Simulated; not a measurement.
# Tb2Ta4, r2SCAN: a self-consistent calculation at fixed positions

Program: an electronic-structure code (development build), plane waves with its own PAW datasets. The cell is a known structure type with other elements put in, at an estimated volume. It was generated, and needn't be a real material.

## Input

Lengths are in Å, energies in eV and positions fractional. Keys for the starting density, mixing and convergence are left out.

```yaml
crystal:
  lattice:
    - [0.0, 3.85919, 3.85919]
    - [3.85919, 0.0, 3.85919]
    - [3.85919, 3.85919, 0.0]
  atoms:
    - { symbol: Tb, position: [0.0, 0.0, 0.0] }
    - { symbol: Tb, position: [0.25, 0.25, 0.25] }
    - { symbol: Ta, position: [0.625, 0.625, 0.625] }
    - { symbol: Ta, position: [0.125, 0.625, 0.625] }
    - { symbol: Ta, position: [0.625, 0.625, 0.125] }
    - { symbol: Ta, position: [0.625, 0.125, 0.625] }
kpoints:
  mp_grid: { grid: [4, 4, 4], shift: [0.0, 0.0, 0.0] }
magnetization:
  spin_polarized: false
scf:
  occupations: { method: fermi_dirac }
  lower_state_search: "off"
hamiltonian:
  pseudopotentials: { kind: paw }
  xc: r2scan
basis:
  ecutwfc: 500
```

## Result

- Free energy: -59675.4809 eV per cell, -9945.9135 eV per atom (its zero depends on the PAW datasets)
- Energy extrapolated to zero smearing: -59675.2775 eV per cell
- Valence electrons: 90
- k-points at the start of the run: 8
- Spin: not polarised

Electrons near each atom are the smooth valence density's integral over a sphere (radii in Å: Tb 1.40, Ta 1.40). The spheres may overlap, only waves up to 11 Å⁻¹ are summed, and the values aren't ionic charges.

| Atom | Electrons |
|---|---|
| Tb 1 | 17.06 |
| Tb 2 | 17.06 |
| Ta 3 | 11.64 |
| Ta 4 | 11.64 |
| Ta 5 | 11.64 |
| Ta 6 | 11.64 |

Long-wave Fourier components of the smooth valence density, as its integral over the cell times exp(-iG·r), in electrons:

| h k l | d, Å | Re | Im |
|---|---|---|---|
| 0 0 1 | 4.456 | 1.45 | -1.45 |
| 0 1 0 | 4.456 | 1.45 | -1.45 |
| 1 0 0 | 4.456 | 1.45 | -1.45 |
| 1 1 1 | 4.456 | 1.45 | 1.45 |
| 0 1 -1 | 2.729 | 21.5 | 0.00 |
| 1 0 -1 | 2.729 | 21.5 | 0.00 |
| 1 1 2 | 2.729 | 21.5 | 0.00 |
| 1 2 1 | 2.729 | 21.5 | 0.00 |
| 1 -1 0 | 2.729 | 21.5 | 0.00 |
| 2 1 1 | 2.729 | 21.5 | 0.00 |
| 0 1 2 | 2.327 | 15.6 | 15.6 |
| 0 2 1 | 2.327 | 15.6 | 15.6 |
| 1 0 2 | 2.327 | 15.6 | 15.6 |
| 1 2 2 | 2.327 | 15.6 | -15.6 |

A later search on this cell and these settings reached a state 160 meV per atom lower, so the state above isn't the ground state.
